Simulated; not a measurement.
# Se2LuTe, a composed functional: a self-consistent calculation at fixed positions

Program: an electronic-structure code (development build), plane waves with its own PAW datasets. The cell is a known structure type with other elements put in, at an estimated volume, with no exact symmetry. It was generated, and needn't be a real material.

## Input

Lengths are in Å, energies in eV and positions fractional. Keys for the starting density, mixing and convergence are left out.

```yaml
crystal:
  lattice:
    - [4.10416493, -0.02111508, 0.02160648]
    - [-2.07036896, 3.5864051, -0.01790176]
    - [0.05337769, -2.39951873, 7.84676278]
  atoms:
    - { symbol: Se, position: [0.202855, 0.447989, 0.690551] }
    - { symbol: Se, position: [0.760918, 0.5458, 0.30053] }
    - { symbol: Lu, position: [0.503853, 0.042768, 0.492176] }
    - { symbol: Te, position: [0.99466, 0.003727, 0.008351] }
kpoints:
  mp_grid: { grid: [5, 5, 3], shift: [0.0, 0.0, 0.0] }
magnetization:
  spin_polarized: false
scf:
  occupations: { method: gaussian, width: 0.0245 }
  lower_state_search: "off"
hamiltonian:
  pseudopotentials: { kind: paw }
  xc: { exchange: slater, correlation: none }
basis:
  ecutwfc: 420
```

## Result

- Free energy: -31587.4463 eV per cell, -7896.8616 eV per atom (its zero depends on the PAW datasets)
- Energy extrapolated to zero smearing: -31587.4451 eV per cell
- Valence electrons: 73
- k-points at the start of the run: 38
- Spin: not polarised

Electrons near each atom are the smooth valence density's integral over a sphere (radii in Å: Se 1.40, Lu 1.40, Te 1.40). The spheres may overlap, only waves up to 11 Å⁻¹ are summed, and the values aren't ionic charges.

| Atom | Electrons |
|---|---|
| Se 1 | 14.94 |
| Se 2 | 14.96 |
| Lu 3 | 22.85 |
| Te 4 | 13.75 |

Long-wave Fourier components of the smooth valence density, as its integral over the cell times exp(-iG·r), in electrons:

| h k l | d, Å | Re | Im |
|---|---|---|---|
| 0 0 1 | 7.842 | -18.8 | -2.16 |
| 0 0 2 | 3.921 | 11.4 | -0.35 |
| 0 1 -1 | 3.537 | -6.25 | 6.14 |
| 1 -1 0 | 3.529 | -4.58 | -3.62 |
| 1 0 0 | 3.508 | -3.78 | 1.30 |
| 1 -1 1 | 3.431 | 5.06 | 2.57 |
| 0 1 0 | 3.417 | 5.55 | -5.58 |
| 1 0 -1 | 3.386 | 5.38 | -2.45 |
| 0 1 -2 | 3.061 | 45.9 | -6.19 |
| 1 0 1 | 3.045 | 45.3 | 2.92 |
| 1 -1 -1 | 3.040 | 45.7 | 5.66 |
| 1 -1 2 | 2.862 | 4.43 | -4.34 |
| 0 1 1 | 2.841 | 5.39 | 3.59 |
| 1 0 -2 | 2.821 | 2.50 | 3.84 |

This state isn't known to be the ground state.
